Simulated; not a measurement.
# Au4Y8, r2SCAN: a self-consistent calculation at fixed positions

Program: an electronic-structure code (development build), plane waves with its own PAW datasets. The cell matches entry 2018284 of the Crystallography Open Database, at 0.986 times its volume per atom.

## Input

Lengths are in Å, energies in eV and positions fractional. Keys for the starting density, mixing and convergence are left out.

```yaml
crystal:
  lattice:
    - [7.081535, 0.0, 0.0]
    - [0.0, 4.909798, 0.0]
    - [0.0, 0.0, 8.866102]
  atoms:
    - { symbol: Au, position: [0.24296, 0.25, 0.39987] }
    - { symbol: Au, position: [0.25704, 0.75, 0.89987] }
    - { symbol: Au, position: [0.74296, 0.25, 0.10013] }
    - { symbol: Au, position: [0.75704, 0.75, 0.60013] }
    - { symbol: "Y", position: [0.1474, 0.25, 0.08075] }
    - { symbol: "Y", position: [0.3526, 0.75, 0.58075] }
    - { symbol: "Y", position: [0.6474, 0.25, 0.41925] }
    - { symbol: "Y", position: [0.8526, 0.75, 0.91925] }
    - { symbol: "Y", position: [0.01605, 0.25, 0.67592] }
    - { symbol: "Y", position: [0.48395, 0.75, 0.17592] }
    - { symbol: "Y", position: [0.51605, 0.25, 0.82408] }
    - { symbol: "Y", position: [0.98395, 0.75, 0.32408] }
kpoints:
  mp_grid: { grid: [3, 4, 2], shift: [0.5, 0.0, 0.0] }
magnetization:
  spin_polarized: false
scf:
  occupations: { method: methfessel_paxton, width: 0.0561 }
  lower_state_search: "off"
hamiltonian:
  pseudopotentials: { kind: paw }
  xc: r2scan
basis:
  ecutwfc: 500
```

## Result

- Free energy: -83540.4255 eV per cell, -6961.7021 eV per atom (its zero depends on the PAW datasets)
- Energy extrapolated to zero smearing: -83540.4252 eV per cell
- Valence electrons: 164
- k-points at the start of the run: 12
- Spin: not polarised

Electrons near each atom are the smooth valence density's integral over a sphere (radii in Å: Au 1.40, Y 1.40). The spheres may overlap, only waves up to 11 Å⁻¹ are summed, and the values aren't ionic charges.

| Atom | Electrons |
|---|---|
| Au 1 | 17.99 |
| Au 2 | 17.99 |
| Au 3 | 17.99 |
| Au 4 | 17.99 |
| Y 5 | 8.90 |
| Y 6 | 8.90 |
| Y 7 | 8.90 |
| Y 8 | 8.90 |
| Y 9 | 8.79 |
| Y 10 | 8.79 |
| Y 11 | 8.79 |
| Y 12 | 8.79 |

Long-wave Fourier components of the smooth valence density, as its integral over the cell times exp(-iG·r), in electrons:

| h k l | d, Å | Re | Im |
|---|---|---|---|
| 1 0 1 | 5.533 | 0.38 | 0.00 |
| 1 0 -1 | 5.533 | 0.38 | 0.00 |
| 0 0 2 | 4.433 | 16.6 | 0.00 |
| 0 1 1 | 4.295 | -23.3 | 0.00 |
| 0 1 -1 | 4.295 | 23.3 | 0.00 |
| 1 0 2 | 3.757 | 33.0 | 0.00 |
| 1 0 -2 | 3.757 | -33.0 | 0.00 |
| 1 1 1 | 3.672 | 27.6 | 0.00 |
| 1 1 -1 | 3.672 | 27.6 | 0.00 |
| 1 -1 1 | 3.672 | -27.6 | 0.00 |
| 1 -1 -1 | 3.672 | -27.6 | 0.00 |
| 2 0 0 | 3.541 | -36.1 | 0.00 |
| 2 0 1 | 3.288 | -9.25 | 0.00 |
| 2 0 -1 | 3.288 | 9.25 | 0.00 |

This state isn't known to be the ground state.
